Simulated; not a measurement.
# Bi2O2Br2, a composed functional: a self-consistent calculation at fixed positions

Program: an electronic-structure code (development build), plane waves with its own PAW datasets. The cell is a known structure type with other elements put in, at an estimated volume. It was generated, and needn't be a real material.

## Input

Lengths are in Å, energies in eV and positions fractional. Keys for the starting density, mixing and convergence are left out.

```yaml
crystal:
  lattice:
    - [3.975012, 0.0, 0.0]
    - [0.0, 3.975012, 0.0]
    - [0.0, 0.0, 7.528106]
  atoms:
    - { symbol: Bi, position: [0.0, 0.5, 0.17] }
    - { symbol: Bi, position: [0.5, 0.0, 0.83] }
    - { symbol: O, position: [0.0, 0.0, 0.0] }
    - { symbol: O, position: [0.5, 0.5, 0.0] }
    - { symbol: Br, position: [0.0, 0.5, 0.645] }
    - { symbol: Br, position: [0.5, 0.0, 0.355] }
kpoints:
  mp_grid: { grid: [3, 3, 2], shift: [0, 0, 0] }
magnetization:
  spin_polarized: false
scf:
  occupations: { method: fermi_dirac, width: 0.0212 }
hamiltonian:
  pseudopotentials: { kind: paw }
  xc: { preset: r2scan0, exx: 0.395 }
basis:
  ecutwfc: 500
```

## Result

The hybrid ran on the mesh above. Its free energy and density were then corrected to a 5×5×3 mesh, by adding the change that an r2SCAN run showed between the two meshes.

- Free energy: -31535.4225 eV per cell, -5255.9038 eV per atom (its zero depends on the PAW datasets)
- Valence electrons: 56
- k-points at the start of the run: 6
- Spin: not polarised

Electrons near each atom are the smooth valence density's integral over a sphere (radii in Å: Bi 1.40, O 0.95, Br 1.40). The spheres may overlap, only waves up to 11 Å⁻¹ are summed, and the values aren't ionic charges.

| Atom | Electrons |
|---|---|
| Bi 1 | 12.47 |
| Bi 2 | 12.47 |
| O 3 | 5.70 |
| O 4 | 5.70 |
| Br 5 | 6.16 |
| Br 6 | 6.16 |

Long-wave Fourier components of the smooth valence density, as its integral over the cell times exp(-iG·r), in electrons:

| h k l | d, Å | Re | Im |
|---|---|---|---|
| 0 0 1 | 7.528 | 16.7 | 0.00 |
| 0 0 2 | 3.764 | -2.10 | 0.00 |
| 0 1 1 | 3.515 | 0.00 | 9.91 |
| 0 1 -1 | 3.515 | 0.00 | -9.91 |
| 1 0 1 | 3.515 | 0.00 | -9.91 |
| 1 0 -1 | 3.515 | 0.00 | 9.91 |
| 1 1 0 | 2.811 | -10.9 | 0.00 |
| 1 -1 0 | 2.811 | -10.9 | 0.00 |
| 0 1 2 | 2.733 | 0.00 | 16.4 |
| 0 1 -2 | 2.733 | 0.00 | -16.4 |
| 1 0 2 | 2.733 | 0.00 | -16.4 |
| 1 0 -2 | 2.733 | 0.00 | 16.4 |
| 1 1 1 | 2.633 | 4.46 | 0.00 |
| 1 1 -1 | 2.633 | 4.46 | 0.00 |

This state isn't known to be the ground state.
